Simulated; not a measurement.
# Ba2Ge10, PBEsol: a self-consistent calculation at fixed positions

Program: an electronic-structure code (development build), plane waves with its own PAW datasets. The cell is a slab in vacuum. It was generated, and needn't be a real material.

## Input

Lengths are in Å, energies in eV and positions fractional. Keys for the starting density, mixing and convergence are left out.

```yaml
crystal:
  lattice:
    - [5.005724, 0.0, 0.0]
    - [0.39874, 8.29343, 0.0]
    - [0.0, 0.0, 22.78495327]
  atoms:
    - { symbol: Ba, position: [0.071576, 0.808095, 0.37305321] }
    - { symbol: Ba, position: [0.058015, 0.328371, 0.41088709] }
    - { symbol: Ge, position: [0.666813, 0.316256, 0.5311967] }
    - { symbol: Ge, position: [0.110736, 0.316836, 0.58618364] }
    - { symbol: Ge, position: [0.169917, 0.997652, 0.51758538] }
    - { symbol: Ge, position: [0.117121, 0.703335, 0.51485455] }
    - { symbol: Ge, position: [0.591587, 0.008852, 0.59480492] }
    - { symbol: Ge, position: [0.631363, 0.738365, 0.58720858] }
    - { symbol: Ge, position: [0.598317, 0.616782, 0.47446885] }
    - { symbol: Ge, position: [0.703731, 0.047783, 0.45945593] }
    - { symbol: Ge, position: [0.194344, 0.628614, 0.62611019] }
    - { symbol: Ge, position: [0.135897, 0.029659, 0.62694679] }
kpoints:
  mp_grid: { grid: [4, 2, 1], shift: [0.0, 0.5, 0.0] }
magnetization:
  spin_polarized: false
scf:
  occupations: { method: fermi_dirac }
  lower_state_search: "off"
hamiltonian:
  pseudopotentials: { kind: paw }
  xc: pbesol
efield:
  axis: 3
  dipole_correction: true
  amplitude: -0.229
basis:
  ecutwfc: 420
```

## Result

- Free energy: -54257.1838 eV per cell, -4521.4320 eV per atom (its zero depends on the PAW datasets)
- Energy extrapolated to zero smearing: -54257.0733 eV per cell
- Valence electrons: 160
- k-points at the start of the run: 4
- Spin: not polarised

Electrons near each atom are the smooth valence density's integral over a sphere (radii in Å: Ba 1.40, Ge 1.40). The spheres may overlap, only waves up to 11 Å⁻¹ are summed, and the values aren't ionic charges.

| Atom | Electrons |
|---|---|
| Ba 1 | 7.34 |
| Ba 2 | 7.34 |
| Ge 3 | 12.73 |
| Ge 4 | 12.75 |
| Ge 5 | 12.92 |
| Ge 6 | 12.93 |
| Ge 7 | 13.03 |
| Ge 8 | 12.95 |
| Ge 9 | 12.73 |
| Ge 10 | 12.73 |
| Ge 11 | 12.68 |
| Ge 12 | 12.93 |

Long-wave Fourier components of the smooth valence density, as its integral over the cell times exp(-iG·r), in electrons:

| h k l | d, Å | Re | Im |
|---|---|---|---|
| 0 0 1 | 22.785 | -138 | 29.8 |
| 0 0 2 | 11.393 | 84.8 | -46.3 |
| 0 1 0 | 8.293 | 16.5 | 13.5 |
| 0 1 1 | 7.793 | -15.4 | -5.05 |
| 0 1 -1 | 7.793 | -11.3 | -15.6 |
| 0 0 3 | 7.595 | -26.7 | 42.7 |
| 0 1 2 | 6.705 | 8.87 | -4.59 |
| 0 1 -2 | 6.705 | 2.63 | 11.0 |
| 0 0 4 | 5.696 | -11.3 | -22.9 |
| 0 1 3 | 5.601 | -0.22 | 8.44 |
| 0 1 -3 | 5.601 | 4.30 | -4.18 |
| 1 0 0 | 5.000 | 9.99 | -7.18 |
| 1 0 1 | 4.884 | 5.36 | 0.99 |
| 1 0 -1 | 4.884 | -16.5 | 2.66 |

This state isn't known to be the ground state.
